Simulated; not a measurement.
# Tl8Ca2Au2, a composed functional: a self-consistent calculation at fixed positions

Program: an electronic-structure code (development build), plane waves with its own PAW datasets. The cell is a known structure type with other elements put in, at an estimated volume. It was generated, and needn't be a real material.

## Input

Lengths are in Å, energies in eV and positions fractional. Keys for the starting density, mixing and convergence are left out.

```yaml
crystal:
  lattice:
    - [0.0, 4.263338, 0.0]
    - [3.195663, -2.131669, 5.723986]
    - [10.550768, 2.131669, -5.723986]
  atoms:
    - { symbol: Tl, position: [0.3042, 0.1299, 0.1467] }
    - { symbol: Tl, position: [0.821, 0.3701, 0.3533] }
    - { symbol: Tl, position: [0.6958, 0.8701, 0.8533] }
    - { symbol: Tl, position: [0.179, 0.6299, 0.6467] }
    - { symbol: Tl, position: [0.2339, 0.3246, 0.9112] }
    - { symbol: Tl, position: [0.3205, 0.1754, 0.5888] }
    - { symbol: Tl, position: [0.7661, 0.6754, 0.0888] }
    - { symbol: Tl, position: [0.6795, 0.8246, 0.4112] }
    - { symbol: Ca, position: [0.7415, 0.25, 0.75] }
    - { symbol: Ca, position: [0.2585, 0.75, 0.25] }
    - { symbol: Au, position: [0.0, 0.0, 0.0] }
    - { symbol: Au, position: [0.5, 0.5, 0.5] }
kpoints:
  mp_grid: { grid: [5, 3, 2], shift: [0.5, 0.0, 0.0] }
magnetization:
  spin_polarized: false
scf:
  occupations: { method: gaussian, width: 0.077 }
  lower_state_search: "off"
hamiltonian:
  pseudopotentials: { kind: paw }
  xc: { exchange: { rpbe: 0.61, slater: 0.39 }, correlation: vwn5 }
basis:
  ecutwfc: 420
```

## Result

- Free energy: -121002.7664 eV per cell, -10083.5639 eV per atom (its zero depends on the PAW datasets)
- Energy extrapolated to zero smearing: -121002.7537 eV per cell
- Valence electrons: 162
- k-points at the start of the run: 16
- Spin: not polarised

Electrons near each atom are the smooth valence density's integral over a sphere (radii in Å: Tl 1.40, Ca 1.40, Au 1.40). The spheres may overlap, only waves up to 11 Å⁻¹ are summed, and the values aren't ionic charges.

| Atom | Electrons |
|---|---|
| Tl 1 | 11.49 |
| Tl 2 | 11.49 |
| Tl 3 | 11.49 |
| Tl 4 | 11.49 |
| Tl 5 | 11.55 |
| Tl 6 | 11.56 |
| Tl 7 | 11.55 |
| Tl 8 | 11.56 |
| Ca 9 | 8.65 |
| Ca 10 | 8.65 |
| Au 11 | 18.59 |
| Au 12 | 18.60 |

Long-wave Fourier components of the smooth valence density, as its integral over the cell times exp(-iG·r), in electrons:

| h k l | d, Å | Re | Im |
|---|---|---|---|
| 0 0 2 | 6.001 | 24.1 | 0.00 |
| 0 1 1 | 5.783 | 45.9 | 0.00 |
| 0 1 -1 | 5.724 | 22.5 | 0.00 |
| 1 0 1 | 4.000 | 32.0 | 0.00 |
| 1 -1 0 | 4.000 | 32.0 | 0.00 |
| 1 0 0 | 3.995 | -4.81 | 0.00 |
| 1 -1 1 | 3.995 | 4.80 | 0.00 |
| 1 0 2 | 3.622 | -30.1 | 0.00 |
| 1 -1 -1 | 3.622 | 30.0 | 0.00 |
| 1 0 -1 | 3.611 | 23.4 | 0.00 |
| 1 -1 2 | 3.611 | 23.5 | 0.00 |
| 0 1 3 | 3.434 | 14.7 | 0.00 |
| 0 1 -3 | 3.397 | 0.59 | 0.00 |
| 0 2 0 | 3.278 | -6.36 | 0.00 |

This state isn't known to be the ground state.
